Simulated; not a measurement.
# Pd4Sb4S4, PBE: a self-consistent calculation at fixed positions

Program: an electronic-structure code (development build), plane waves with its own PAW datasets. The cell is a known structure type with other elements put in, then strained and with its atoms displaced. It was generated, and needn't be a real material.

## Input

Lengths are in Å, energies in eV and positions fractional. Keys for the starting density, mixing and convergence are left out.

```yaml
crystal:
  lattice:
    - [6.215845, 0.011864, -0.010661]
    - [0.011864, 6.31977, 0.036553]
    - [-0.010661, 0.036553, 6.1404]
  atoms:
    - { symbol: Pd, position: [0.987401, 0.997229, 0.006643] }
    - { symbol: Pd, position: [0.499005, 0.005894, 0.493584] }
    - { symbol: Pd, position: [0.490823, 0.514407, 0.003669] }
    - { symbol: Pd, position: [0.000288, 0.504698, 0.507255] }
    - { symbol: Sb, position: [0.629191, 0.628636, 0.61698] }
    - { symbol: Sb, position: [0.857681, 0.360318, 0.120088] }
    - { symbol: Sb, position: [0.124368, 0.870716, 0.375246] }
    - { symbol: Sb, position: [0.379333, 0.115155, 0.892003] }
    - { symbol: S, position: [0.395653, 0.361179, 0.376964] }
    - { symbol: S, position: [0.1269, 0.63546, 0.871605] }
    - { symbol: S, position: [0.874692, 0.129983, 0.625037] }
    - { symbol: S, position: [0.621573, 0.874866, 0.130894] }
kpoints:
  mp_grid: { grid: [3, 3, 3], shift: [0.0, 0.0, 0.0] }
magnetization:
  spin_polarized: false
scf:
  occupations: { method: fermi_dirac }
  lower_state_search: "off"
hamiltonian:
  pseudopotentials: { kind: paw }
  xc: pbe
basis:
  ecutwfc: 420
```

## Result

- Free energy: -57441.4709 eV per cell, -4786.7892 eV per atom (its zero depends on the PAW datasets)
- Energy extrapolated to zero smearing: -57441.3858 eV per cell
- Valence electrons: 156
- k-points at the start of the run: 14
- Spin: not polarised

Electrons near each atom are the smooth valence density's integral over a sphere (radii in Å: Pd 1.40, Sb 1.40, S 1.32). The spheres may overlap, only waves up to 11 Å⁻¹ are summed, and the values aren't ionic charges.

| Atom | Electrons |
|---|---|
| Pd 1 | 17.50 |
| Pd 2 | 17.49 |
| Pd 3 | 17.44 |
| Pd 4 | 17.43 |
| Sb 5 | 13.10 |
| Sb 6 | 13.06 |
| Sb 7 | 13.12 |
| Sb 8 | 13.05 |
| S 9 | 5.28 |
| S 10 | 5.25 |
| S 11 | 5.24 |
| S 12 | 5.33 |

Long-wave Fourier components of the smooth valence density, as its integral over the cell times exp(-iG·r), in electrons:

| h k l | d, Å | Re | Im |
|---|---|---|---|
| 0 1 0 | 6.319 | 1.86 | 1.67 |
| 1 0 0 | 6.216 | -1.55 | 2.03 |
| 0 0 1 | 6.140 | 0.48 | -2.14 |
| 1 1 0 | 4.440 | 2.15 | -12.8 |
| 0 1 1 | 4.430 | 0.51 | -16.2 |
| 1 -1 0 | 4.423 | -1.73 | -13.8 |
| 0 1 -1 | 4.378 | 2.78 | -11.8 |
| 1 0 -1 | 4.376 | -1.13 | 11.5 |
| 1 0 1 | 4.361 | -0.70 | -11.5 |
| 1 1 1 | 3.608 | 35.3 | -11.4 |
| 1 -1 -1 | 3.607 | 33.7 | -4.34 |
| 1 1 -1 | 3.588 | 34.4 | 10.8 |
| 1 -1 1 | 3.571 | 31.3 | 10.7 |
| 0 2 0 | 3.160 | 45.7 | -3.49 |

This state isn't known to be the ground state.
